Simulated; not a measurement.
# S6P2Cd2, r2SCAN0: a self-consistent calculation at fixed positions

Program: an electronic-structure code (development build), plane waves with its own PAW datasets. The cell is a known structure type with other elements put in, at an estimated volume. It was generated, and needn't be a real material.

## Input

Lengths are in Å, energies in eV and positions fractional. Keys for the starting density, mixing and convergence are left out.

```yaml
crystal:
  lattice:
    - [5.748538, 3.588606, 0.0]
    - [5.748538, -3.588606, 0.0]
    - [1.60997, -3.588606, -5.524925]
  atoms:
    - { symbol: S, position: [0.1818, 0.1349, 0.0469] }
    - { symbol: S, position: [0.8182, 0.8651, 0.9531] }
    - { symbol: P, position: [0.3455, 0.937, 0.4085] }
    - { symbol: P, position: [0.6545, 0.063, 0.5915] }
    - { symbol: S, position: [0.279, 0.221, 0.5] }
    - { symbol: S, position: [0.721, 0.779, 0.5] }
    - { symbol: S, position: [0.2905, 0.6485, 0.642] }
    - { symbol: S, position: [0.7095, 0.3515, 0.358] }
    - { symbol: Cd, position: [0.2715, 0.7285, 0.0] }
    - { symbol: Cd, position: [0.7285, 0.2715, 0.0] }
kpoints:
  mp_grid: { grid: [2, 2, 2], shift: [0, 0, 0] }
magnetization:
  spin_polarized: false
scf:
  occupations: { method: fermi_dirac }
hamiltonian:
  pseudopotentials: { kind: paw }
  xc: r2scan0
basis:
  ecutwfc: 500
```

## Result

The hybrid ran on the mesh above. Its free energy and density were then corrected to a 3×4×3 mesh, by adding the change that an r2SCAN run showed between the two meshes.

- Free energy: -23488.2089 eV per cell, -2348.8209 eV per atom (its zero depends on the PAW datasets)
- Valence electrons: 86
- k-points at the start of the run: 6
- Spin: not polarised

Electrons near each atom are the smooth valence density's integral over a sphere (radii in Å: S 1.32, P 1.39, Cd 1.40). The spheres may overlap, only waves up to 11 Å⁻¹ are summed, and the values aren't ionic charges.

| Atom | Electrons |
|---|---|
| S 1 | 5.42 |
| S 2 | 5.42 |
| P 3 | 5.30 |
| P 4 | 5.30 |
| S 5 | 5.45 |
| S 6 | 5.45 |
| S 7 | 5.40 |
| S 8 | 5.40 |
| Cd 9 | 18.57 |
| Cd 10 | 18.57 |

Long-wave Fourier components of the smooth valence density, as its integral over the cell times exp(-iG·r), in electrons:

| h k l | d, Å | Re | Im |
|---|---|---|---|
| 0 1 1 | 5.659 | -8.93 | 0.00 |
| 1 0 0 | 5.659 | -8.93 | 0.00 |
| 0 0 1 | 5.525 | 22.5 | 0.00 |
| 1 1 0 | 5.519 | 28.9 | 0.00 |
| 0 1 0 | 4.975 | 3.66 | 0.00 |
| 1 0 -1 | 4.975 | 3.66 | 0.00 |
| 1 1 1 | 4.601 | 26.3 | 0.00 |
| 1 -1 -1 | 3.589 | -17.2 | 0.00 |
| 1 1 -1 | 3.451 | 35.8 | 0.00 |
| 0 1 2 | 3.379 | 3.86 | 0.00 |
| 1 0 1 | 3.379 | 3.86 | 0.00 |
| 1 2 1 | 3.377 | -11.0 | 0.00 |
| 2 1 0 | 3.377 | -11.0 | 0.00 |
| 1 -1 0 | 3.010 | -22.2 | 0.00 |

This state isn't known to be the ground state.
